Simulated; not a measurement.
# Cd2Cr2F12, PBE +U: a self-consistent calculation at fixed positions

Program: an electronic-structure code (development build), plane waves with its own PAW datasets. The cell matches entry 1525283 of the Crystallography Open Database, at 0.986 times its volume per atom.

## Input

Lengths are in Å, energies in eV and positions fractional. Keys for the starting density, mixing and convergence are left out.

```yaml
crystal:
  lattice:
    - [0.0, 2.95389823, 9.34007892]
    - [-2.55815124, -1.47694911, 9.34007892]
    - [2.55815124, -1.47694911, 9.34007892]
  atoms:
    - { symbol: Cd, position: [0.25, 0.25, 0.25] }
    - { symbol: Cd, position: [0.75, 0.75, 0.75] }
    - { symbol: Cr, position: [0.0, 0.0, 0.0] }
    - { symbol: Cr, position: [0.5, 0.5, 0.5] }
    - { symbol: F, position: [0.4625, 0.1675, 0.7575] }
    - { symbol: F, position: [0.9625, 0.6675, 0.2575] }
    - { symbol: F, position: [0.2575, 0.9625, 0.6675] }
    - { symbol: F, position: [0.7575, 0.4625, 0.1675] }
    - { symbol: F, position: [0.1675, 0.7575, 0.4625] }
    - { symbol: F, position: [0.6675, 0.2575, 0.9625] }
    - { symbol: F, position: [0.0375, 0.3325, 0.7425] }
    - { symbol: F, position: [0.5375, 0.8325, 0.2425] }
    - { symbol: F, position: [0.2425, 0.5375, 0.8325] }
    - { symbol: F, position: [0.7425, 0.0375, 0.3325] }
    - { symbol: F, position: [0.3325, 0.7425, 0.0375] }
    - { symbol: F, position: [0.8325, 0.2425, 0.5375] }
kpoints:
  mp_grid: { grid: [4, 4, 4], shift: [0.0, 0.0, 0.0] }
magnetization:
  spin_polarized: true
scf:
  occupations: { method: fermi_dirac }
hamiltonian:
  pseudopotentials: { kind: paw }
  xc: pbe
  hubbard:
    projectors: all-electron-ortho-atomic
    sites: [{ species: Cr, l: d, u_eff: 1.43 }]
basis:
  ecutwfc: 420
```

## Result

- Free energy: -32967.0004 eV per cell, -2060.4375 eV per atom (its zero depends on the PAW datasets)
- Energy extrapolated to zero smearing: -32966.9760 eV per cell
- Valence electrons: 152
- k-points at the start of the run: 14
- Spin: collinear
- Total spin moment of the cell: about 4.0 μB

Electrons near each atom are the smooth valence density's integral over a sphere (radii in Å: Cd 1.40, Cr 1.40, F 0.96). The spheres may overlap, only waves up to 11 Å⁻¹ are summed, and the values aren't ionic charges. The spin moments are the program's own, from other spheres that don't overlap.

| Atom | Electrons | Spin moment, μB |
|---|---|---|
| Cd 1 | 18.60 | 0.00 |
| Cd 2 | 18.60 | 0.00 |
| Cr 3 | 15.01 | 1.62 |
| Cr 4 | 15.01 | 1.62 |
| F 5 | 6.71 | 0.00 |
| F 6 | 6.71 | 0.00 |
| F 7 | 6.71 | 0.00 |
| F 8 | 6.71 | 0.00 |
| F 9 | 6.71 | 0.00 |
| F 10 | 6.71 | 0.00 |
| F 11 | 6.71 | 0.00 |
| F 12 | 6.71 | 0.00 |
| F 13 | 6.71 | 0.00 |
| F 14 | 6.71 | 0.00 |
| F 15 | 6.71 | 0.00 |
| F 16 | 6.71 | 0.00 |

Long-wave Fourier components of the smooth valence density, as its integral over the cell times exp(-iG·r), in electrons:

| h k l | d, Å | Re | Im |
|---|---|---|---|
| 2 2 2 | 4.670 | 1.55 | 0.00 |
| 1 0 1 | 4.225 | -0.39 | 0.00 |
| 1 1 0 | 4.225 | -0.39 | 0.00 |
| 0 1 1 | 4.225 | -0.39 | 0.00 |
| 2 1 1 | 3.745 | 56.8 | 0.00 |
| 1 1 2 | 3.745 | 56.8 | 0.00 |
| 1 2 1 | 3.745 | 56.8 | 0.00 |
| 3 2 3 | 2.748 | 39.7 | 0.00 |
| 3 3 2 | 2.748 | 39.7 | 0.00 |
| 2 3 3 | 2.748 | 39.7 | 0.00 |
| 0 1 -1 | 2.558 | 12.6 | 0.00 |
| 1 0 -1 | 2.558 | 12.6 | 0.00 |
| 1 -1 0 | 2.558 | 12.6 | 0.00 |
| 4 3 3 | 2.368 | -12.9 | 0.00 |

This state isn't known to be the ground state.
